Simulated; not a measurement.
# Be8Fe3, r2SCAN: a self-consistent calculation at fixed positions

Program: an electronic-structure code (development build), plane waves with its own PAW datasets. The cell is a crystal's, with a point defect. It was generated, and needn't be a real material.

## Input

Lengths are in Å, energies in eV and positions fractional. Keys for the starting density, mixing and convergence are left out.

```yaml
crystal:
  lattice:
    - [4.30328, -0.008031, 0.018014]
    - [-2.158595, 3.727358, -0.033889]
    - [0.029309, -0.046747, 6.936651]
  atoms:
    - { symbol: Be, position: [0.845041, 0.665762, 0.252154] }
    - { symbol: Be, position: [0.189695, 0.871011, 0.772588] }
    - { symbol: Be, position: [0.361088, 0.135086, 0.249015] }
    - { symbol: Be, position: [0.140815, 0.319346, 0.743938] }
    - { symbol: Be, position: [0.814361, 0.178724, 0.253223] }
    - { symbol: Be, position: [0.632535, 0.783256, 0.77326] }
    - { symbol: Be, position: [0.038333, 0.039127, 0.013833] }
    - { symbol: Be, position: [0.000424, 0.982017, 0.494611] }
    - { symbol: Fe, position: [0.308726, 0.683223, 0.076571] }
    - { symbol: Fe, position: [0.662378, 0.326037, 0.568495] }
    - { symbol: Fe, position: [0.717401, 0.371549, 0.918048] }
kpoints:
  mp_grid: { grid: [5, 5, 3], shift: [0.0, 0.0, 0.5] }
magnetization:
  spin_polarized: false
scf:
  occupations: { method: methfessel_paxton, width: 0.0635 }
  lower_state_search: "off"
hamiltonian:
  pseudopotentials: { kind: paw }
  xc: r2scan
basis:
  ecutwfc: 500
```

## Result

- Free energy: -14199.8624 eV per cell, -1290.8966 eV per atom (its zero depends on the PAW datasets)
- Energy extrapolated to zero smearing: -14199.8627 eV per cell
- Valence electrons: 64
- k-points at the start of the run: 38
- Spin: not polarised

Electrons near each atom are the smooth valence density's integral over a sphere (radii in Å: Be 1.31, Fe 1.40). The spheres may overlap, only waves up to 11 Å⁻¹ are summed, and the values aren't ionic charges.

| Atom | Electrons |
|---|---|
| Be 1 | 2.33 |
| Be 2 | 2.41 |
| Be 3 | 2.43 |
| Be 4 | 2.36 |
| Be 5 | 2.33 |
| Be 6 | 2.30 |
| Be 7 | 2.40 |
| Be 8 | 2.07 |
| Fe 9 | 15.86 |
| Fe 10 | 15.68 |
| Fe 11 | 15.93 |

Long-wave Fourier components of the smooth valence density, as its integral over the cell times exp(-iG·r), in electrons:

| h k l | d, Å | Re | Im |
|---|---|---|---|
| 0 0 1 | 6.936 | 13.0 | 6.40 |
| 1 -1 0 | 3.732 | -20.5 | -12.9 |
| 0 1 0 | 3.723 | -17.0 | -8.98 |
| 1 0 0 | 3.720 | -11.4 | 11.2 |
| 0 0 2 | 3.468 | 18.2 | -8.46 |
| 1 -1 1 | 3.306 | 3.88 | 6.80 |
| 0 1 -1 | 3.299 | -19.1 | 16.2 |
| 1 0 1 | 3.279 | -14.1 | -11.1 |
| 1 0 -1 | 3.277 | 13.6 | -7.32 |
| 1 -1 -1 | 3.267 | -19.3 | 9.79 |
| 0 1 1 | 3.262 | 6.26 | 7.45 |
| 1 -1 2 | 2.558 | -3.56 | -0.78 |
| 0 1 -2 | 2.555 | -15.8 | -5.24 |
| 1 0 2 | 2.537 | -16.1 | 10.4 |

This state isn't known to be the ground state.
